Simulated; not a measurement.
# Zn8P12Ca8Cu4, PBE: a self-consistent calculation at fixed positions

Program: an electronic-structure code (development build), plane waves with its own PAW datasets. The cell is strained, with displaced atoms. It was generated, and needn't be a real material.

## Input

Lengths are in Å, energies in eV and positions fractional. Keys for the starting density, mixing and convergence are left out.

```yaml
crystal:
  lattice:
    - [6.206494, 3.57833, -0.005276]
    - [-2.083285, 3.603365, 0.005164]
    - [-0.027682, 0.015639, 21.914898]
  atoms:
    - { symbol: Zn, position: [0.180984, 0.528519, 0.543792] }
    - { symbol: Zn, position: [0.696744, 0.979935, 0.534307] }
    - { symbol: Zn, position: [0.335282, 0.981799, 0.03936] }
    - { symbol: Zn, position: [0.863486, 0.469476, 0.043372] }
    - { symbol: Zn, position: [0.17439, 0.47567, 0.96035] }
    - { symbol: Zn, position: [0.666508, 0.972709, 0.96019] }
    - { symbol: Zn, position: [0.346309, 0.996153, 0.461743] }
    - { symbol: Zn, position: [0.831507, 0.499649, 0.45605] }
    - { symbol: P, position: [0.174473, 0.494526, 0.75298] }
    - { symbol: P, position: [0.656817, 0.988582, 0.746302] }
    - { symbol: P, position: [0.333095, 0.997922, 0.24753] }
    - { symbol: P, position: [0.850814, 0.508763, 0.254132] }
    - { symbol: Ca, position: [0.984141, 0.003043, 0.661385] }
    - { symbol: Ca, position: [0.514286, 0.485484, 0.656386] }
    - { symbol: Ca, position: [0.9919, 0.97891, 0.160526] }
    - { symbol: Ca, position: [0.500852, 0.545117, 0.161827] }
    - { symbol: Ca, position: [0.001126, 0.018246, 0.838201] }
    - { symbol: Ca, position: [0.516753, 0.49143, 0.835941] }
    - { symbol: Ca, position: [0.012678, 0.01553, 0.341926] }
    - { symbol: Ca, position: [0.508537, 0.494311, 0.350802] }
    - { symbol: P, position: [0.162938, 0.478906, 0.079275] }
    - { symbol: P, position: [0.669919, 0.019615, 0.076382] }
    - { symbol: P, position: [0.348694, 0.019658, 0.583277] }
    - { symbol: P, position: [0.83821, 0.500759, 0.573557] }
    - { symbol: P, position: [0.162997, 0.50615, 0.425158] }
    - { symbol: P, position: [0.654916, 0.977713, 0.424692] }
    - { symbol: P, position: [0.33896, 0.977404, 0.927304] }
    - { symbol: P, position: [0.837736, 0.46463, 0.919253] }
    - { symbol: Cu, position: [0.157963, 0.486944, 0.248047] }
    - { symbol: Cu, position: [0.685153, 0.001215, 0.246708] }
    - { symbol: Cu, position: [0.335686, 0.989092, 0.756284] }
    - { symbol: Cu, position: [0.810013, 0.514077, 0.74242] }
kpoints:
  mp_grid: { grid: [3, 4, 1], shift: [0.0, 0.5, 0.0] }
magnetization:
  spin_polarized: false
scf:
  occupations: { method: gaussian, width: 0.1229 }
  lower_state_search: "off"
hamiltonian:
  pseudopotentials: { kind: paw }
  xc: pbe
basis:
  ecutwfc: 420
```

## Result

- Free energy: -76679.1358 eV per cell, -2396.2230 eV per atom (its zero depends on the PAW datasets)
- Energy extrapolated to zero smearing: -76679.1358 eV per cell
- Valence electrons: 312
- k-points at the start of the run: 6
- Spin: not polarised

Electrons near each atom are the smooth valence density's integral over a sphere (radii in Å: Zn 1.40, P 1.39, Ca 1.40, Cu 1.40). The spheres may overlap, only waves up to 11 Å⁻¹ are summed, and the values aren't ionic charges.

| Atom | Electrons |
|---|---|
| Zn 1 | 11.19 |
| Zn 2 | 11.29 |
| Zn 3 | 11.23 |
| Zn 4 | 11.29 |
| Zn 5 | 11.21 |
| Zn 6 | 11.21 |
| Zn 7 | 11.26 |
| Zn 8 | 11.27 |
| P 9 | 4.51 |
| P 10 | 4.68 |
| P 11 | 4.51 |
| P 12 | 4.66 |
| Ca 13 | 8.41 |
| Ca 14 | 8.48 |
| Ca 15 | 8.46 |
| Ca 16 | 8.43 |
| Ca 17 | 8.43 |
| Ca 18 | 8.43 |
| Ca 19 | 8.43 |
| Ca 20 | 8.42 |
| P 21 | 4.61 |
| P 22 | 4.50 |
| P 23 | 4.49 |
| P 24 | 4.58 |
| P 25 | 4.52 |
| P 26 | 4.65 |
| P 27 | 4.56 |
| P 28 | 4.51 |
| Cu 29 | 18.73 |
| Cu 30 | 18.57 |
| Cu 31 | 18.70 |
| Cu 32 | 18.65 |

Long-wave Fourier components of the smooth valence density, as its integral over the cell times exp(-iG·r), in electrons:

| h k l | d, Å | Re | Im |
|---|---|---|---|
| 0 0 1 | 21.915 | -0.82 | 0.03 |
| 0 0 2 | 10.957 | -21.9 | -1.40 |
| 0 0 3 | 7.305 | -2.15 | -3.05 |
| 1 0 0 | 7.164 | 1.08 | 4.64 |
| 1 0 -1 | 6.812 | 2.36 | 2.50 |
| 1 0 1 | 6.807 | 0.56 | -10.6 |
| 1 0 -2 | 6.000 | -3.19 | -0.44 |
| 1 0 2 | 5.992 | 1.62 | -6.38 |
| 0 0 4 | 5.479 | 76.2 | 4.39 |
| 1 0 -3 | 5.119 | 1.50 | -4.78 |
| 1 0 3 | 5.111 | 4.19 | 6.87 |
| 0 0 5 | 4.383 | 6.21 | -1.17 |
| 1 0 -4 | 4.355 | 8.28 | 3.10 |
| 1 0 4 | 4.349 | -8.09 | -1.95 |

This state isn't known to be the ground state.
